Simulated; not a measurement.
# Ge2Be6, revPBE: a self-consistent calculation at fixed positions

Program: an electronic-structure code (development build), plane waves with its own PAW datasets. The cell is a known structure type with other elements put in, at an estimated volume. It was generated, and needn't be a real material.

## Input

Lengths are in Å, energies in eV and positions fractional. Keys for the starting density, mixing and convergence are left out.

```yaml
crystal:
  lattice:
    - [4.688708, 0.0, 0.0]
    - [2.344354, -4.106323, 0.0]
    - [1.522737, 0.0, -4.424853]
  atoms:
    - { symbol: Ge, position: [0.1666, 0.6668, 0.0] }
    - { symbol: Ge, position: [0.8334, 0.3332, 0.0] }
    - { symbol: Be, position: [0.2309, 0.0, 0.7538] }
    - { symbol: Be, position: [0.7691, 0.0, 0.2462] }
    - { symbol: Be, position: [0.928, 0.6508, 0.7579] }
    - { symbol: Be, position: [0.4212, 0.6508, 0.2421] }
    - { symbol: Be, position: [0.072, 0.3492, 0.2421] }
    - { symbol: Be, position: [0.5788, 0.3492, 0.7579] }
kpoints:
  mp_grid: { grid: [5, 5, 4], shift: [0.0, 0.0, 0.0] }
magnetization:
  spin_polarized: false
scf:
  occupations: { method: fermi_dirac }
  lower_state_search: "off"
hamiltonian:
  pseudopotentials: { kind: paw }
  xc: revpbe
basis:
  ecutwfc: 420
```

## Result

- Free energy: -9141.6928 eV per cell, -1142.7116 eV per atom (its zero depends on the PAW datasets)
- Energy extrapolated to zero smearing: -9141.6637 eV per cell
- Valence electrons: 40
- k-points at the start of the run: 33
- Spin: not polarised

Electrons near each atom are the smooth valence density's integral over a sphere (radii in Å: Ge 1.40, Be 1.31). The spheres may overlap, only waves up to 11 Å⁻¹ are summed, and the values aren't ionic charges.

| Atom | Electrons |
|---|---|
| Ge 1 | 14.67 |
| Ge 2 | 14.67 |
| Be 3 | 2.60 |
| Be 4 | 2.60 |
| Be 5 | 2.68 |
| Be 6 | 2.68 |
| Be 7 | 2.68 |
| Be 8 | 2.68 |

Long-wave Fourier components of the smooth valence density, as its integral over the cell times exp(-iG·r), in electrons:

| h k l | d, Å | Re | Im |
|---|---|---|---|
| 0 0 1 | 4.425 | 23.7 | 0.00 |
| 0 1 0 | 4.106 | -11.6 | 0.00 |
| 1 0 0 | 3.901 | 11.4 | 0.00 |
| 1 1 0 | 3.901 | 11.4 | 0.00 |
| 1 0 1 | 3.459 | 10.7 | 0.00 |
| 1 1 1 | 3.459 | 10.7 | 0.00 |
| 0 1 1 | 3.010 | -9.90 | 0.00 |
| 0 1 -1 | 3.010 | -9.90 | 0.00 |
| 1 0 -1 | 2.582 | 8.91 | 0.00 |
| 1 1 -1 | 2.582 | 8.91 | 0.00 |
| 1 2 0 | 2.329 | -16.4 | 0.00 |
| 1 -1 0 | 2.329 | -16.4 | 0.00 |
| 2 1 1 | 2.305 | 16.3 | 0.00 |
| 1 2 1 | 2.224 | -15.1 | 0.00 |

This state isn't known to be the ground state.
